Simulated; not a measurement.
# CrF6MoBa2, r2SCAN: a self-consistent calculation at fixed positions

Program: an electronic-structure code (development build), plane waves with its own PAW datasets. The cell is a known structure type with other elements put in, at an estimated volume. It was generated, and needn't be a real material.

## Input

Lengths are in Å, energies in eV and positions fractional. Keys for the starting density, mixing and convergence are left out.

```yaml
crystal:
  lattice:
    - [0.0, 4.20327272, 4.20327272]
    - [4.20327272, 0.0, 4.20327272]
    - [4.20327272, 4.20327272, 0.0]
  atoms:
    - { symbol: Cr, position: [0.0, 0.0, 0.0] }
    - { symbol: F, position: [0.7357, 0.2643, 0.2643] }
    - { symbol: F, position: [0.2643, 0.7357, 0.2643] }
    - { symbol: F, position: [0.2643, 0.7357, 0.7357] }
    - { symbol: F, position: [0.7357, 0.2643, 0.7357] }
    - { symbol: F, position: [0.2643, 0.2643, 0.7357] }
    - { symbol: F, position: [0.7357, 0.7357, 0.2643] }
    - { symbol: Mo, position: [0.5, 0.5, 0.5] }
    - { symbol: Ba, position: [0.25, 0.25, 0.25] }
    - { symbol: Ba, position: [0.75, 0.75, 0.75] }
kpoints:
  mp_grid: { grid: [4, 4, 4], shift: [0.0, 0.0, 0.0] }
magnetization:
  spin_polarized: false
scf:
  occupations: { method: cold, width: 0.1476 }
  lower_state_search: "off"
hamiltonian:
  pseudopotentials: { kind: paw }
  xc: r2scan
basis:
  ecutwfc: 500
```

## Result

- Free energy: -25140.1804 eV per cell, -2514.0180 eV per atom (its zero depends on the PAW datasets)
- Energy extrapolated to zero smearing: -25140.1741 eV per cell
- Valence electrons: 90
- k-points at the start of the run: 8
- Spin: not polarised

Electrons near each atom are the smooth valence density's integral over a sphere (radii in Å: Cr 1.40, F 0.96, Mo 1.40, Ba 1.40). The spheres may overlap, only waves up to 11 Å⁻¹ are summed, and the values aren't ionic charges.

| Atom | Electrons |
|---|---|
| Cr 1 | 13.20 |
| F 2 | 6.79 |
| F 3 | 6.79 |
| F 4 | 6.79 |
| F 5 | 6.79 |
| F 6 | 6.79 |
| F 7 | 6.79 |
| Mo 8 | 13.61 |
| Ba 9 | 7.37 |
| Ba 10 | 7.37 |

Long-wave Fourier components of the smooth valence density, as its integral over the cell times exp(-iG·r), in electrons:

| h k l | d, Å | Re | Im |
|---|---|---|---|
| 0 0 1 | 4.854 | -2.56 | 0.00 |
| 0 1 0 | 4.854 | -2.56 | 0.00 |
| 1 0 0 | 4.854 | -2.56 | 0.00 |
| 1 1 1 | 4.854 | -2.56 | 0.00 |
| 0 1 1 | 4.203 | 23.1 | 0.00 |
| 1 0 1 | 4.203 | 23.1 | 0.00 |
| 1 1 0 | 4.203 | 23.1 | 0.00 |
| 0 1 -1 | 2.972 | 13.4 | 0.00 |
| 1 0 -1 | 2.972 | 13.4 | 0.00 |
| 1 1 2 | 2.972 | 13.4 | 0.00 |
| 1 2 1 | 2.972 | 13.4 | 0.00 |
| 1 -1 0 | 2.972 | 13.4 | 0.00 |
| 2 1 1 | 2.972 | 13.4 | 0.00 |
| 0 1 2 | 2.535 | 2.81 | 0.00 |

This state isn't known to be the ground state.
